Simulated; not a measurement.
# Cd2Se4Ga, a composed functional: a self-consistent calculation at fixed positions

Program: an electronic-structure code (development build), plane waves with its own PAW datasets. The cell is a known structure type with other elements put in, then strained and with its atoms displaced. It was generated, and needn't be a real material.

## Input

Lengths are in Å, energies in eV and positions fractional. Keys for the starting density, mixing and convergence are left out.

```yaml
crystal:
  lattice:
    - [-0.061137, 5.733039, 0.101158]
    - [5.559869, -0.061137, -0.020464]
    - [2.769835, 2.734767, -5.555878]
  atoms:
    - { symbol: Cd, position: [0.499684, 0.509424, 0.999857] }
    - { symbol: Cd, position: [0.274667, 0.782928, 0.468157] }
    - { symbol: Se, position: [0.879944, 0.326256, 0.768001] }
    - { symbol: Se, position: [0.701194, 0.650006, 0.208649] }
    - { symbol: Se, position: [0.35614, 0.889361, 0.786834] }
    - { symbol: Se, position: [0.06582, 0.129816, 0.240815] }
    - { symbol: Ga, position: [0.745433, 0.244971, 0.502009] }
kpoints:
  mp_grid: { grid: [4, 4, 3], shift: [0.0, 0.0, 0.5] }
magnetization:
  spin_polarized: false
scf:
  occupations: { method: methfessel_paxton, width: 0.0188 }
  lower_state_search: "off"
hamiltonian:
  pseudopotentials: { kind: paw }
  xc: { exchange: { rpw86: 0.21, b88: 0.79 }, correlation: lyp }
basis:
  ecutwfc: 420
```

## Result

- Free energy: -42291.1615 eV per cell, -6041.5945 eV per atom (its zero depends on the PAW datasets)
- Energy extrapolated to zero smearing: -42291.1615 eV per cell
- Valence electrons: 117
- k-points at the start of the run: 26
- Spin: not polarised

Electrons near each atom are the smooth valence density's integral over a sphere (radii in Å: Cd 1.40, Se 1.40, Ga 1.40). The spheres may overlap, only waves up to 11 Å⁻¹ are summed, and the values aren't ionic charges.

| Atom | Electrons |
|---|---|
| Cd 1 | 18.95 |
| Cd 2 | 18.74 |
| Se 3 | 14.99 |
| Se 4 | 15.05 |
| Se 5 | 15.11 |
| Se 6 | 15.08 |
| Ga 7 | 12.24 |

Long-wave Fourier components of the smooth valence density, as its integral over the cell times exp(-iG·r), in electrons:

| h k l | d, Å | Re | Im |
|---|---|---|---|
| 0 0 1 | 5.593 | -1.76 | -3.25 |
| 1 0 0 | 5.175 | -10.0 | 0.43 |
| 1 0 1 | 5.027 | -10.4 | 0.61 |
| 0 1 1 | 4.992 | -12.8 | 0.37 |
| 0 1 0 | 4.965 | -7.53 | 4.28 |
| 1 -1 0 | 4.033 | -10.9 | 2.71 |
| 1 1 1 | 3.947 | -8.52 | 0.36 |
| 1 -1 -1 | 3.319 | 38.0 | 41.3 |
| 1 1 0 | 3.256 | 37.3 | -47.9 |
| 1 -1 1 | 3.226 | 36.2 | -39.1 |
| 1 1 2 | 3.196 | 37.8 | 43.2 |
| 1 0 -1 | 3.177 | -16.5 | 10.8 |
| 0 1 2 | 3.107 | -18.2 | 13.6 |
| 0 1 -1 | 3.087 | -22.8 | -2.20 |

This state isn't known to be the ground state.
